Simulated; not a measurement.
# F6KVCs2, PBEsol +U: a self-consistent calculation at fixed positions

Program: an electronic-structure code (development build), plane waves with its own PAW datasets. The cell is strained, with displaced atoms. It was generated, and needn't be a real material.

## Input

Lengths are in Å, energies in eV and positions fractional. Keys for the starting density, mixing and convergence are left out.

```yaml
crystal:
  lattice:
    - [-0.009284, 4.559223, 4.565543]
    - [4.623187, -0.089703, 4.645961]
    - [4.509162, 4.525617, 0.024322]
  atoms:
    - { symbol: F, position: [0.795796, 0.223297, 0.217707] }
    - { symbol: F, position: [0.212867, 0.793478, 0.202784] }
    - { symbol: F, position: [0.21501, 0.769879, 0.795549] }
    - { symbol: F, position: [0.787005, 0.228341, 0.762866] }
    - { symbol: F, position: [0.193311, 0.221205, 0.785794] }
    - { symbol: F, position: [0.789218, 0.786827, 0.215251] }
    - { symbol: K, position: [0.505577, 0.511018, 0.485139] }
    - { symbol: V, position: [0.009681, 0.998202, 0.990025], spin: 2.0 }
    - { symbol: Cs, position: [0.242435, 0.264464, 0.24293] }
    - { symbol: Cs, position: [0.740795, 0.753462, 0.755188] }
kpoints:
  mp_grid: { grid: [4, 4, 4], shift: [0.5, 0.5, 0.5] }
magnetization:
  spin_polarized: true
scf:
  occupations: { method: fermi_dirac, width: 0.0605 }
  lower_state_search: "off"
hamiltonian:
  pseudopotentials: { kind: paw }
  xc: pbesol
  hubbard: { projectors: atomic, sites: [{ species: V, l: d, u_eff: 4.54 }] }
basis:
  ecutwfc: 420
```

## Result

- Free energy: -20384.2739 eV per cell, -2038.4274 eV per atom (its zero depends on the PAW datasets)
- Energy extrapolated to zero smearing: -20384.2739 eV per cell
- Valence electrons: 82
- k-points at the start of the run: 32
- Spin: collinear
- Total spin moment of the cell: about 2.0 μB

Electrons near each atom are the smooth valence density's integral over a sphere (radii in Å: F 0.96, K 1.40, V 1.40, Cs 1.40). The spheres may overlap, only waves up to 11 Å⁻¹ are summed, and the values aren't ionic charges. The spin moments are the program's own, from other spheres that don't overlap.

| Atom | Electrons | Spin moment, μB |
|---|---|---|
| F 1 | 6.68 | -0.01 |
| F 2 | 6.72 | 0.00 |
| F 3 | 6.71 | 0.00 |
| F 4 | 6.68 | 0.00 |
| F 5 | 6.72 | 0.00 |
| F 6 | 6.70 | -0.01 |
| K 7 | 7.88 | 0.00 |
| V 8 | 12.76 | 1.50 |
| Cs 9 | 6.68 | 0.00 |
| Cs 10 | 6.68 | 0.00 |

Eigenvalues of the Hubbard occupation matrices (spin up; spin down):

- V 8 3d: 0.18 0.33 0.36 0.99 0.99; 0.11 0.12 0.14 0.29 0.32

Long-wave Fourier components of the smooth valence density, as its integral over the cell times exp(-iG·r), in electrons:

| h k l | d, Å | Re | Im |
|---|---|---|---|
| 0 1 0 | 5.402 | 10.5 | 0.39 |
| 1 0 0 | 5.278 | 13.8 | -0.22 |
| 1 1 1 | 5.263 | 11.9 | 0.35 |
| 0 0 1 | 5.226 | 12.6 | 0.11 |
| 1 1 0 | 4.592 | 20.5 | -2.54 |
| 1 0 1 | 4.586 | 20.1 | -1.81 |
| 0 1 1 | 4.569 | 19.8 | 1.83 |
| 1 -1 0 | 3.281 | 11.5 | 1.12 |
| 1 2 1 | 3.276 | 11.4 | -0.59 |
| 0 1 -1 | 3.264 | 11.5 | 1.07 |
| 2 1 1 | 3.226 | 12.3 | -2.48 |
| 1 0 -1 | 3.203 | 11.9 | -3.30 |
| 1 1 2 | 3.194 | 10.9 | 0.87 |
| 1 2 0 | 2.801 | -1.17 | 0.21 |

This state isn't known to be the ground state.
